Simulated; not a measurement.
# Li2Rh2Si8, PBE +U: a self-consistent calculation at fixed positions

Program: an electronic-structure code (development build), plane waves with its own PAW datasets. The cell is a known structure type with other elements put in, then strained and with its atoms displaced. It was generated, and needn't be a real material.

## Input

Lengths are in Å, energies in eV and positions fractional. Keys for the starting density, mixing and convergence are left out.

```yaml
crystal:
  lattice:
    - [-0.037475, 5.831537, -0.137548]
    - [5.795112, -0.037475, 0.048464]
    - [2.837015, 3.015675, -4.953744]
  atoms:
    - { symbol: Li, position: [0.020879, 0.009012, 0.998473] }
    - { symbol: Li, position: [0.501083, 0.492325, 0.00875] }
    - { symbol: Rh, position: [0.269753, 0.242519, 0.501731], spin: 1.0 }
    - { symbol: Rh, position: [0.769736, 0.767794, 0.492126], spin: 1.0 }
    - { symbol: Si, position: [0.730789, 0.536444, 0.266645] }
    - { symbol: Si, position: [0.525506, 0.028411, 0.252404] }
    - { symbol: Si, position: [0.026372, 0.222464, 0.249499] }
    - { symbol: Si, position: [0.192072, 0.707013, 0.267501] }
    - { symbol: Si, position: [0.806052, 0.307068, 0.7227] }
    - { symbol: Si, position: [0.956713, 0.790073, 0.719138] }
    - { symbol: Si, position: [0.483562, 0.973195, 0.709769] }
    - { symbol: Si, position: [0.282792, 0.471874, 0.735515] }
kpoints:
  mp_grid: { grid: [4, 4, 4], shift: [0.5, 0.5, 0.0] }
magnetization:
  spin_polarized: true
scf:
  occupations: { method: fermi_dirac, width: 0.0624 }
  lower_state_search: "off"
hamiltonian:
  pseudopotentials: { kind: paw }
  xc: pbe
  hubbard:
    projectors: all-electron-ortho-atomic
    sites: [{ species: Rh, l: d, u_eff: 1.06 }]
basis:
  ecutwfc: 420
```

## Result

- Free energy: -18302.4815 eV per cell, -1525.2068 eV per atom (its zero depends on the PAW datasets)
- Energy extrapolated to zero smearing: -18302.4731 eV per cell
- Valence electrons: 72
- k-points at the start of the run: 32
- Spin: collinear, with every site's spin moment under 0.01 μB

Electrons near each atom are the smooth valence density's integral over a sphere (radii in Å: Li 1.40, Rh 1.40, Si 1.40). The spheres may overlap, only waves up to 11 Å⁻¹ are summed, and the values aren't ionic charges.

| Atom | Electrons |
|---|---|
| Li 1 | 3.66 |
| Li 2 | 3.56 |
| Rh 3 | 16.82 |
| Rh 4 | 17.08 |
| Si 5 | 3.45 |
| Si 6 | 3.41 |
| Si 7 | 3.49 |
| Si 8 | 3.52 |
| Si 9 | 3.42 |
| Si 10 | 3.56 |
| Si 11 | 3.55 |
| Si 12 | 3.42 |

Long-wave Fourier components of the smooth valence density, as its integral over the cell times exp(-iG·r), in electrons:

| h k l | d, Å | Re | Im |
|---|---|---|---|
| 1 0 1 | 5.117 | 0.74 | -0.76 |
| 0 1 0 | 5.025 | 1.81 | -0.23 |
| 0 1 1 | 4.953 | -1.47 | -0.62 |
| 1 0 0 | 4.908 | 0.83 | 0.11 |
| 0 0 1 | 4.904 | -25.7 | -0.80 |
| 1 -1 0 | 4.134 | 25.7 | -2.71 |
| 1 1 1 | 4.083 | 26.2 | -4.07 |
| 1 -1 1 | 3.234 | -18.4 | 1.84 |
| 1 1 2 | 3.172 | -17.6 | 2.64 |
| 1 1 0 | 3.105 | -18.4 | 3.19 |
| 1 -1 -1 | 3.092 | -17.3 | 2.24 |
| 2 0 1 | 2.913 | 21.1 | -5.69 |
| 1 0 2 | 2.911 | -1.44 | 0.07 |
| 0 2 1 | 2.897 | 21.3 | -1.07 |

This state isn't known to be the ground state.
